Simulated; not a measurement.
# K2F6RhNa, PBE: a self-consistent calculation at fixed positions

Program: an electronic-structure code (development build), plane waves with its own PAW datasets. The cell is strained, with displaced atoms. It was generated, and needn't be a real material.

## Input

Lengths are in Å, energies in eV and positions fractional. Keys for the starting density, mixing and convergence are left out.

```yaml
crystal:
  lattice:
    - [-0.00296, 4.202403, 4.200496]
    - [4.193831, 0.000774, 4.196762]
    - [4.193802, 4.19864, 0.000803]
  atoms:
    - { symbol: K, position: [0.288828, 0.244644, 0.266704] }
    - { symbol: K, position: [0.74175, 0.748546, 0.770522] }
    - { symbol: F, position: [0.767026, 0.231598, 0.235025] }
    - { symbol: F, position: [0.241733, 0.739087, 0.285322] }
    - { symbol: F, position: [0.235795, 0.769084, 0.772698] }
    - { symbol: F, position: [0.758027, 0.221566, 0.738958] }
    - { symbol: F, position: [0.278338, 0.214943, 0.74618] }
    - { symbol: F, position: [0.700986, 0.781486, 0.291174] }
    - { symbol: Rh, position: [0.007268, 0.951624, 0.018438] }
    - { symbol: Na, position: [0.527754, 0.546638, 0.466724] }
kpoints:
  mp_grid: { grid: [4, 4, 4], shift: [0.0, 0.0, 0.0] }
magnetization:
  spin_polarized: false
scf:
  occupations: { method: fermi_dirac }
  lower_state_search: "off"
hamiltonian:
  pseudopotentials: { kind: paw }
  xc: pbe
basis:
  ecutwfc: 420
```

## Result

- Free energy: -15819.7970 eV per cell, -1581.9797 eV per atom (its zero depends on the PAW datasets)
- Energy extrapolated to zero smearing: -15819.7896 eV per cell
- Valence electrons: 86
- k-points at the start of the run: 36
- Spin: not polarised

Electrons near each atom are the smooth valence density's integral over a sphere (radii in Å: K 1.40, F 0.96, Rh 1.40, Na 1.40). The spheres may overlap, only waves up to 11 Å⁻¹ are summed, and the values aren't ionic charges.

| Atom | Electrons |
|---|---|
| K 1 | 7.83 |
| K 2 | 7.82 |
| F 3 | 6.68 |
| F 4 | 6.68 |
| F 5 | 6.79 |
| F 6 | 6.65 |
| F 7 | 6.63 |
| F 8 | 6.75 |
| Rh 9 | 16.34 |
| Na 10 | 9.37 |

Long-wave Fourier components of the smooth valence density, as its integral over the cell times exp(-iG·r), in electrons:

| h k l | d, Å | Re | Im |
|---|---|---|---|
| 1 0 0 | 4.851 | 2.90 | 0.73 |
| 1 1 1 | 4.847 | 9.01 | 3.29 |
| 0 1 0 | 4.846 | 10.8 | 6.31 |
| 0 0 1 | 4.846 | 4.06 | -2.90 |
| 1 0 1 | 4.200 | 20.3 | 0.73 |
| 1 1 0 | 4.198 | 19.0 | 1.38 |
| 0 1 1 | 4.195 | 19.2 | 2.66 |
| 2 1 1 | 2.971 | 14.9 | -5.79 |
| 1 -1 0 | 2.969 | 14.5 | -2.00 |
| 1 0 -1 | 2.969 | 16.5 | -2.74 |
| 0 1 -1 | 2.968 | 14.6 | -0.88 |
| 1 1 2 | 2.967 | 16.0 | -3.83 |
| 1 2 1 | 2.966 | 14.4 | 1.86 |
| 2 0 1 | 2.534 | 2.84 | -1.79 |

This state isn't known to be the ground state.
